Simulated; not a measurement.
# Ir4Sr2, a composed functional: a self-consistent calculation at fixed positions

Program: an electronic-structure code (development build), plane waves with its own PAW datasets. The cell is a known structure type with other elements put in, at an estimated volume. It was generated, and needn't be a real material.

## Input

Lengths are in Å, energies in eV and positions fractional. Keys for the starting density, mixing and convergence are left out.

```yaml
crystal:
  lattice:
    - [0.0, 3.887488, 3.887488]
    - [3.887488, 0.0, 3.887488]
    - [3.887488, 3.887488, 0.0]
  atoms:
    - { symbol: Ir, position: [0.625, 0.625, 0.625], spin: 1.0 }
    - { symbol: Ir, position: [0.125, 0.625, 0.625], spin: -1.0 }
    - { symbol: Ir, position: [0.625, 0.625, 0.125], spin: 1.0 }
    - { symbol: Ir, position: [0.625, 0.125, 0.625], spin: -1.0 }
    - { symbol: Sr, position: [0.0, 0.0, 0.0] }
    - { symbol: Sr, position: [0.25, 0.25, 0.25] }
kpoints:
  mp_grid: { grid: [4, 4, 4], shift: [0, 0, 0] }
magnetization:
  spin_polarized: true
scf:
  occupations: { method: fermi_dirac }
hamiltonian:
  pseudopotentials: { kind: paw }
  xc: { preset: r2scan0, exx: 0.367 }
basis:
  ecutwfc: 500
```

## Result

- Free energy: -54883.1416 eV per cell, -9147.1903 eV per atom (its zero depends on the PAW datasets)
- Energy extrapolated to zero smearing: -54883.1388 eV per cell
- Valence electrons: 88
- k-points at the start of the run: 18
- Spin: collinear
- Total spin moment of the cell: about 0.6 μB

Electrons near each atom are the smooth valence density's integral over a sphere (radii in Å: Ir 1.40, Sr 1.40). The spheres may overlap, only waves up to 11 Å⁻¹ are summed, and the values aren't ionic charges. The spin moments are the program's own, from other spheres that don't overlap.

| Atom | Electrons | Spin moment, μB |
|---|---|---|
| Ir 1 | 15.99 | 0.27 |
| Ir 2 | 15.99 | 0.25 |
| Ir 3 | 15.99 | 0.27 |
| Ir 4 | 15.99 | 0.25 |
| Sr 5 | 8.15 | -0.05 |
| Sr 6 | 8.15 | -0.05 |

Long-wave Fourier components of the smooth valence density, as its integral over the cell times exp(-iG·r), in electrons:

| h k l | d, Å | Re | Im |
|---|---|---|---|
| 0 0 1 | 4.489 | -12.1 | 12.1 |
| 0 1 0 | 4.489 | -12.1 | 12.1 |
| 1 0 0 | 4.489 | -12.1 | 12.1 |
| 1 1 1 | 4.489 | -12.1 | -12.1 |
| 1 2 1 | 2.749 | 8.06 | 0.00 |
| 2 1 1 | 2.749 | 8.06 | 0.00 |
| 0 1 -1 | 2.749 | 8.06 | 0.00 |
| 1 0 -1 | 2.749 | 8.06 | 0.00 |
| 1 1 2 | 2.749 | 8.07 | 0.00 |
| 1 -1 0 | 2.749 | 8.06 | 0.00 |
| 0 1 2 | 2.344 | 13.7 | 13.7 |
| 0 2 1 | 2.344 | 13.7 | 13.7 |
| 1 0 2 | 2.344 | 13.7 | 13.7 |
| 1 1 -1 | 2.344 | 13.7 | -13.7 |

This state isn't known to be the ground state.
